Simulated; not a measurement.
# LaBi, HSE06 with spin-orbit coupling: a self-consistent calculation at fixed positions

Program: an electronic-structure code (development build), plane waves with its own PAW datasets. The cell is strained, with displaced atoms. It was generated, and needn't be a real material.

## Input

Lengths are in Å, energies in eV and positions fractional. Keys for the starting density, mixing and convergence are left out.

```yaml
crystal:
  lattice:
    - [-0.059611, 3.209304, 3.313455]
    - [3.280685, -0.103187, 3.357031]
    - [3.250781, 3.222977, -0.073284]
  atoms:
    - { symbol: La, position: [0.983225, 0.962264, 0.099232] }
    - { symbol: Bi, position: [0.583797, 0.512087, 0.432939] }
kpoints:
  mp_grid: { grid: [3, 3, 3], shift: [0, 0, 0] }
magnetization:
  noncollinear: true
  spin_orbit: true
scf:
  occupations: { method: fermi_dirac }
hamiltonian:
  pseudopotentials: { kind: paw_fr }
  xc: hse06
basis:
  ecutwfc: 420
```

## Result

The hybrid ran on the mesh above. Its free energy and density were then corrected to a 5×5×5 mesh, by adding the change that a PBE run showed between the two meshes.

- Free energy: -18667.5662 eV per cell, -9333.7831 eV per atom (its zero depends on the PAW datasets)
- Valence electrons: 26
- k-points at the start of the run: 14
- Spin: spinor wavefunctions, with every site's spin moment under 0.01 μB

Electrons near each atom are the smooth valence density's integral over a sphere (radii in Å: La 1.40, Bi 1.40). The spheres may overlap, only waves up to 11 Å⁻¹ are summed, and the values aren't ionic charges.

| Atom | Electrons |
|---|---|
| La 1 | 8.19 |
| Bi 2 | 13.19 |

Long-wave Fourier components of the smooth valence density, as its integral over the cell times exp(-iG·r), in electrons:

| h k l | d, Å | Re | Im |
|---|---|---|---|
| 0 1 0 | 3.891 | -4.60 | 2.11 |
| 0 0 1 | 3.842 | -4.64 | -7.42 |
| 1 0 0 | 3.824 | -3.12 | 5.62 |
| 1 1 1 | 3.732 | -4.45 | 0.26 |
| 1 1 0 | 3.370 | 11.8 | -3.52 |
| 0 1 1 | 3.295 | 12.5 | 1.27 |
| 1 0 1 | 3.265 | 12.6 | -3.13 |
| 0 1 -1 | 2.388 | 6.74 | -0.89 |
| 1 0 -1 | 2.367 | 5.18 | -3.05 |
| 1 -1 0 | 2.352 | 7.47 | -2.79 |
| 1 2 1 | 2.345 | 7.79 | -1.53 |
| 2 1 1 | 2.305 | 6.40 | -3.97 |
| 1 1 2 | 2.288 | 6.68 | -0.46 |
| 1 1 -1 | 2.042 | -1.37 | 5.14 |

This state isn't known to be the ground state.
